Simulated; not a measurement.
# NiCu2, PBEsol: a self-consistent calculation at fixed positions

Program: an electronic-structure code (development build), plane waves with its own PAW datasets. The cell is a known structure type with other elements put in, at an estimated volume. It was generated, and needn't be a real material.

## Input

Lengths are in Å, energies in eV and positions fractional. Keys for the starting density, mixing and convergence are left out.

```yaml
crystal:
  lattice:
    - [0.0, 2.615527, 2.615527]
    - [2.615527, 0.0, 2.615527]
    - [2.615527, 2.615527, 0.0]
  atoms:
    - { symbol: Ni, position: [0.0, 0.0, 0.0] }
    - { symbol: Cu, position: [0.25, 0.25, 0.25] }
    - { symbol: Cu, position: [0.75, 0.75, 0.75] }
kpoints:
  mp_grid: { grid: [6, 6, 6], shift: [0.0, 0.0, 0.0] }
magnetization:
  spin_polarized: false
scf:
  occupations: { method: fermi_dirac }
  lower_state_search: "off"
hamiltonian:
  pseudopotentials: { kind: paw }
  xc: pbesol
basis:
  ecutwfc: 420
```

## Result

- Free energy: -18980.8993 eV per cell, -6326.9664 eV per atom (its zero depends on the PAW datasets)
- Energy extrapolated to zero smearing: -18980.8756 eV per cell
- Valence electrons: 56
- k-points at the start of the run: 16
- Spin: not polarised

Electrons near each atom are the smooth valence density's integral over a sphere (radii in Å: Ni 1.38, Cu 1.40). The spheres may overlap, only waves up to 11 Å⁻¹ are summed, and the values aren't ionic charges.

| Atom | Electrons |
|---|---|
| Ni 1 | 18.42 |
| Cu 2 | 18.99 |
| Cu 3 | 18.99 |

Long-wave Fourier components of the smooth valence density, as its integral over the cell times exp(-iG·r), in electrons:

| h k l | d, Å | Re | Im |
|---|---|---|---|
| 0 0 1 | 3.020 | 13.6 | 0.00 |
| 0 1 0 | 3.020 | 13.6 | 0.00 |
| 1 0 0 | 3.020 | 13.6 | 0.00 |
| 1 1 1 | 3.020 | 13.6 | 0.00 |
| 0 1 1 | 2.615 | -14.4 | 0.00 |
| 1 0 1 | 2.615 | -14.4 | 0.00 |
| 1 1 0 | 2.615 | -14.4 | 0.00 |
| 0 1 -1 | 1.849 | 31.0 | 0.00 |
| 1 0 -1 | 1.849 | 31.0 | 0.00 |
| 1 1 2 | 1.849 | 31.0 | 0.00 |
| 1 2 1 | 1.849 | 31.0 | 0.00 |
| 1 -1 0 | 1.849 | 31.0 | 0.00 |
| 2 1 1 | 1.849 | 31.0 | 0.00 |
| 0 1 2 | 1.577 | 8.25 | 0.00 |

This state isn't known to be the ground state.
